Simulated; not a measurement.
# Cs2YCl5Na, PBE: a self-consistent calculation at fixed positions

Program: an electronic-structure code (development build), plane waves with its own PAW datasets. The cell is a crystal's, with a point defect. It was generated, and needn't be a real material.

## Input

Lengths are in Å, energies in eV and positions fractional. Keys for the starting density, mixing and convergence are left out.

```yaml
crystal:
  lattice:
    - [0.088666, 5.271804, 5.145866]
    - [5.382902, -0.004993, 5.239525]
    - [5.283605, 5.266167, 0.094304]
  atoms:
    - { symbol: Cs, position: [0.250461, 0.218019, 0.256295] }
    - { symbol: Cs, position: [0.733464, 0.697687, 0.790195] }
    - { symbol: "Y", position: [0.951522, 0.029474, 0.999147] }
    - { symbol: Cl, position: [0.705464, 0.291617, 0.230001] }
    - { symbol: Cl, position: [0.247414, 0.770784, 0.760499] }
    - { symbol: Cl, position: [0.756648, 0.315372, 0.733269] }
    - { symbol: Cl, position: [0.28336, 0.249766, 0.687942] }
    - { symbol: Cl, position: [0.711028, 0.754674, 0.30773] }
    - { symbol: Na, position: [0.519444, 0.47325, 0.506237] }
kpoints:
  mp_grid: { grid: [3, 3, 3], shift: [0.0, 0.0, 0.0] }
magnetization:
  spin_polarized: false
scf:
  occupations: { method: fermi_dirac }
hamiltonian:
  pseudopotentials: { kind: paw }
  xc: pbe
total_charge: -2
basis:
  ecutwfc: 420
```

## Result

- Free energy: -22075.4648 eV per cell, -2452.8294 eV per atom (its zero depends on the PAW datasets)
- Energy extrapolated to zero smearing: -22075.3443 eV per cell
- Valence electrons: 75
- k-points at the start of the run: 14
- Spin: not polarised

Electrons near each atom are the smooth valence density's integral over a sphere (radii in Å: Cs 1.40, Y 1.40, Cl 1.28, Na 1.40). The spheres may overlap, only waves up to 11 Å⁻¹ are summed, and the values aren't ionic charges.

| Atom | Electrons |
|---|---|
| Cs 1 | 6.74 |
| Cs 2 | 6.76 |
| Y 3 | 9.10 |
| Cl 4 | 6.34 |
| Cl 5 | 6.29 |
| Cl 6 | 6.38 |
| Cl 7 | 6.30 |
| Cl 8 | 6.31 |
| Na 9 | 8.59 |

Long-wave Fourier components of the smooth valence density, as its integral over the cell times exp(-iG·r), in electrons:

| h k l | d, Å | Re | Im |
|---|---|---|---|
| 0 1 0 | 6.120 | -2.97 | -8.25 |
| 1 1 1 | 6.112 | 6.78 | 6.36 |
| 1 0 0 | 5.974 | -4.28 | 8.97 |
| 0 0 1 | 5.966 | -1.80 | 5.81 |
| 0 1 1 | 5.286 | 9.00 | -1.82 |
| 1 0 1 | 5.271 | 19.8 | 4.31 |
| 1 1 0 | 5.143 | 10.2 | -5.36 |
| 1 2 1 | 3.755 | 6.83 | 3.14 |
| 1 -1 0 | 3.736 | 17.1 | -5.28 |
| 1 1 2 | 3.729 | 16.5 | 2.07 |
| 2 1 1 | 3.682 | 16.3 | 6.15 |
| 0 1 -1 | 3.681 | 17.2 | 4.05 |
| 1 0 -1 | 3.622 | 9.55 | 1.24 |
| 0 2 1 | 3.213 | -0.20 | -7.10 |

This state isn't known to be the ground state.
